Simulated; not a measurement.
# Ti4Au2B4, PBE: a self-consistent calculation at fixed positions

Program: an electronic-structure code (development build), plane waves with its own PAW datasets. The cell is a known structure type with other elements put in, then strained and with its atoms displaced. It was generated, and needn't be a real material.

## Input

Lengths are in Å, energies in eV and positions fractional. Keys for the starting density, mixing and convergence are left out.

```yaml
crystal:
  lattice:
    - [6.069368, -0.035144, -0.030365]
    - [-0.035144, 5.941304, 0.024128]
    - [-0.016418, 0.013046, 3.240712]
  atoms:
    - { symbol: Ti, position: [0.190988, 0.704368, 0.505904] }
    - { symbol: Ti, position: [0.286971, 0.183124, 0.48012] }
    - { symbol: Ti, position: [0.812043, 0.326518, 0.481089] }
    - { symbol: Ti, position: [0.682352, 0.826228, 0.469936] }
    - { symbol: Au, position: [0.996222, 0.97647, 0.95756] }
    - { symbol: Au, position: [0.464607, 0.48933, 0.9814] }
    - { symbol: B, position: [0.385609, 0.888039, 0.031715] }
    - { symbol: B, position: [0.095931, 0.375941, 0.996964] }
    - { symbol: B, position: [0.612536, 0.107966, 0.033605] }
    - { symbol: B, position: [0.875407, 0.606235, 0.032594] }
kpoints:
  mp_grid: { grid: [3, 3, 6], shift: [0.0, 0.0, 0.0] }
magnetization:
  spin_polarized: false
scf:
  occupations: { method: tetrahedron }
  lower_state_search: "off"
hamiltonian:
  pseudopotentials: { kind: paw }
  xc: pbe
basis:
  ecutwfc: 420
```

## Result

- Free energy: -36924.4899 eV per cell, -3692.4490 eV per atom (its zero depends on the PAW datasets)
- Valence electrons: 98
- k-points at the start of the run: 28
- Spin: not polarised

Electrons near each atom are the smooth valence density's integral over a sphere (radii in Å: Ti 1.40, Au 1.40, B 1.15). The spheres may overlap, only waves up to 11 Å⁻¹ are summed, and the values aren't ionic charges.

| Atom | Electrons |
|---|---|
| Ti 1 | 11.34 |
| Ti 2 | 11.27 |
| Ti 3 | 11.20 |
| Ti 4 | 11.25 |
| Au 5 | 18.34 |
| Au 6 | 18.22 |
| B 7 | 2.99 |
| B 8 | 2.95 |
| B 9 | 2.89 |
| B 10 | 2.90 |

Long-wave Fourier components of the smooth valence density, as its integral over the cell times exp(-iG·r), in electrons:

| h k l | d, Å | Re | Im |
|---|---|---|---|
| 1 0 0 | 6.069 | 1.49 | -3.68 |
| 0 1 0 | 5.941 | 1.24 | 1.65 |
| 1 -1 0 | 4.270 | 19.1 | 0.52 |
| 1 1 0 | 4.221 | 18.8 | 3.43 |
| 0 0 1 | 3.240 | -0.47 | 0.66 |
| 2 0 0 | 3.034 | 1.14 | 3.72 |
| 0 2 0 | 2.970 | 4.13 | 7.61 |
| 1 0 -1 | 2.870 | -2.62 | -3.93 |
| 0 1 1 | 2.854 | -1.99 | 1.16 |
| 1 0 1 | 2.847 | 1.06 | 1.00 |
| 0 1 -1 | 2.835 | -0.41 | -0.28 |
| 2 -1 0 | 2.715 | -12.9 | -7.88 |
| 2 1 0 | 2.690 | 12.8 | -4.59 |
| 1 -2 0 | 2.680 | 13.7 | -0.79 |

This state isn't known to be the ground state.
